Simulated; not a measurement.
# Mg2Sn2Ni4, r2SCAN: a self-consistent calculation at fixed positions

Program: an electronic-structure code (development build), plane waves with its own PAW datasets. The cell is strained, with displaced atoms. It was generated, and needn't be a real material.

## Input

Lengths are in Å, energies in eV and positions fractional. Keys for the starting density, mixing and convergence are left out.

```yaml
crystal:
  lattice:
    - [-3.128141, 6.067702, 2.922652]
    - [3.114452, -0.041908, 2.992779]
    - [3.130221, 3.063729, -0.057677]
  atoms:
    - { symbol: Mg, position: [0.244896, 0.731437, 0.529034] }
    - { symbol: Mg, position: [0.755152, 0.243704, 0.488392] }
    - { symbol: Sn, position: [0.00241, 0.003826, 0.995078] }
    - { symbol: Sn, position: [0.505157, 0.488257, 0.016547] }
    - { symbol: Ni, position: [0.127635, 0.380965, 0.235643] }
    - { symbol: Ni, position: [0.606938, 0.878497, 0.264781] }
    - { symbol: Ni, position: [0.368072, 0.119675, 0.740605] }
    - { symbol: Ni, position: [0.877287, 0.629668, 0.721491] }
kpoints:
  mp_grid: { grid: [3, 5, 5], shift: [0.0, 0.0, 0.0] }
magnetization:
  spin_polarized: false
scf:
  occupations: { method: tetrahedron }
  lower_state_search: "off"
hamiltonian:
  pseudopotentials: { kind: paw }
  xc: r2scan
basis:
  ecutwfc: 500
```

## Result

- Free energy: -39312.9047 eV per cell, -4914.1131 eV per atom (its zero depends on the PAW datasets)
- Valence electrons: 120
- k-points at the start of the run: 38
- Spin: not polarised

Electrons near each atom are the smooth valence density's integral over a sphere (radii in Å: Mg 1.40, Sn 1.40, Ni 1.38). The spheres may overlap, only waves up to 11 Å⁻¹ are summed, and the values aren't ionic charges.

| Atom | Electrons |
|---|---|
| Mg 1 | 9.34 |
| Mg 2 | 9.23 |
| Sn 3 | 12.49 |
| Sn 4 | 12.51 |
| Ni 5 | 17.74 |
| Ni 6 | 17.74 |
| Ni 7 | 17.72 |
| Ni 8 | 17.75 |

Long-wave Fourier components of the smooth valence density, as the integral over the cell of the density times exp(-iG·r), in electrons:

| h k l | d, Å | Re | Im |
|---|---|---|---|
| 1 0 0 | 7.008 | -0.18 | -2.12 |
| 0 1 1 | 3.732 | -2.56 | -1.94 |
| 1 0 1 | 3.726 | 1.61 | 0.12 |
| 0 1 0 | 3.663 | -0.07 | -0.13 |
| 0 0 1 | 3.584 | -0.09 | 0.02 |
| 1 -1 0 | 3.560 | 1.38 | 0.17 |
| 2 0 0 | 3.504 | 5.19 | -0.55 |
| 1 1 1 | 3.493 | 6.67 | -0.74 |
| 1 -1 -1 | 3.126 | -23.9 | 0.23 |
| 2 0 1 | 3.058 | -24.0 | -8.97 |
| 1 1 0 | 3.003 | -24.1 | 0.17 |
| 2 -1 0 | 2.840 | 1.81 | -1.45 |
| 1 0 -1 | 2.835 | -0.96 | -5.32 |
| 2 1 1 | 2.744 | 0.82 | -0.86 |

This state isn't known to be the ground state. Spin polarisation was switched off, and a magnetic state may lie much lower.
